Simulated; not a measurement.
# Hg3Lu3, r2SCAN: a self-consistent calculation at fixed positions

Program: an electronic-structure code (development build), plane waves with its own PAW datasets. The cell is a slab in vacuum. It was generated, and needn't be a real material.

## Input

Lengths are in Å, energies in eV and positions fractional. Keys for the starting density, mixing and convergence are left out.

```yaml
crystal:
  lattice:
    - [3.519007, 0.0, 0.0]
    - [-0.01215, 3.506413, 0.0]
    - [0.0, 0.0, 25.60403495]
  atoms:
    - { symbol: Hg, position: [0.002788, 0.950616, 0.39392] }
    - { symbol: Hg, position: [0.015773, 0.961635, 0.53643738] }
    - { symbol: Hg, position: [0.991271, 0.931481, 0.66802108] }
    - { symbol: Lu, position: [0.494194, 0.485138, 0.33197893] }
    - { symbol: Lu, position: [0.509814, 0.497305, 0.46340212] }
    - { symbol: Lu, position: [0.503456, 0.494859, 0.60101527] }
kpoints:
  mp_grid: { grid: [5, 5, 1], shift: [0.5, 0.5, 0.0] }
magnetization:
  spin_polarized: false
scf:
  occupations: { method: fermi_dirac }
  lower_state_search: "off"
hamiltonian:
  pseudopotentials: { kind: paw }
  xc: r2scan
efield:
  axis: 3
  dipole_correction: true
basis:
  ecutwfc: 500
```

## Result

- Free energy: -85715.2431 eV per cell, -14285.8738 eV per atom (its zero depends on the PAW datasets)
- Energy extrapolated to zero smearing: -85715.1696 eV per cell
- Valence electrons: 135
- k-points at the start of the run: 13
- Spin: not polarised

Electrons near each atom are the smooth valence density's integral over a sphere (radii in Å: Hg 1.40, Lu 1.40). The spheres may overlap, only waves up to 11 Å⁻¹ are summed, and the values aren't ionic charges.

| Atom | Electrons |
|---|---|
| Hg 1 | 18.90 |
| Hg 2 | 18.86 |
| Hg 3 | 18.64 |
| Lu 4 | 22.81 |
| Lu 5 | 22.86 |
| Lu 6 | 22.91 |

Long-wave Fourier components of the smooth valence density, as its integral over the cell times exp(-iG·r), in electrons:

| h k l | d, Å | Re | Im |
|---|---|---|---|
| 0 0 1 | 25.604 | -101 | -3.02 |
| 0 0 2 | 12.802 | 28.5 | 2.07 |
| 0 0 3 | 8.535 | 25.1 | 2.16 |
| 0 0 4 | 6.401 | -29.0 | -4.95 |
| 0 0 5 | 5.121 | 1.83 | 2.32 |
| 0 0 6 | 4.267 | 16.6 | 5.18 |
| 0 0 7 | 3.658 | -8.18 | -12.5 |
| 1 0 0 | 3.519 | -13.5 | 0.01 |
| 0 1 0 | 3.506 | -15.8 | 10.9 |
| 1 0 1 | 3.486 | 9.51 | 15.9 |
| 1 0 -1 | 3.486 | 11.7 | -15.7 |
| 0 1 1 | 3.474 | 7.65 | 7.08 |
| 0 1 -1 | 3.474 | 16.5 | -22.9 |
| 1 0 2 | 3.393 | -3.30 | -10.9 |

This state isn't known to be the ground state.
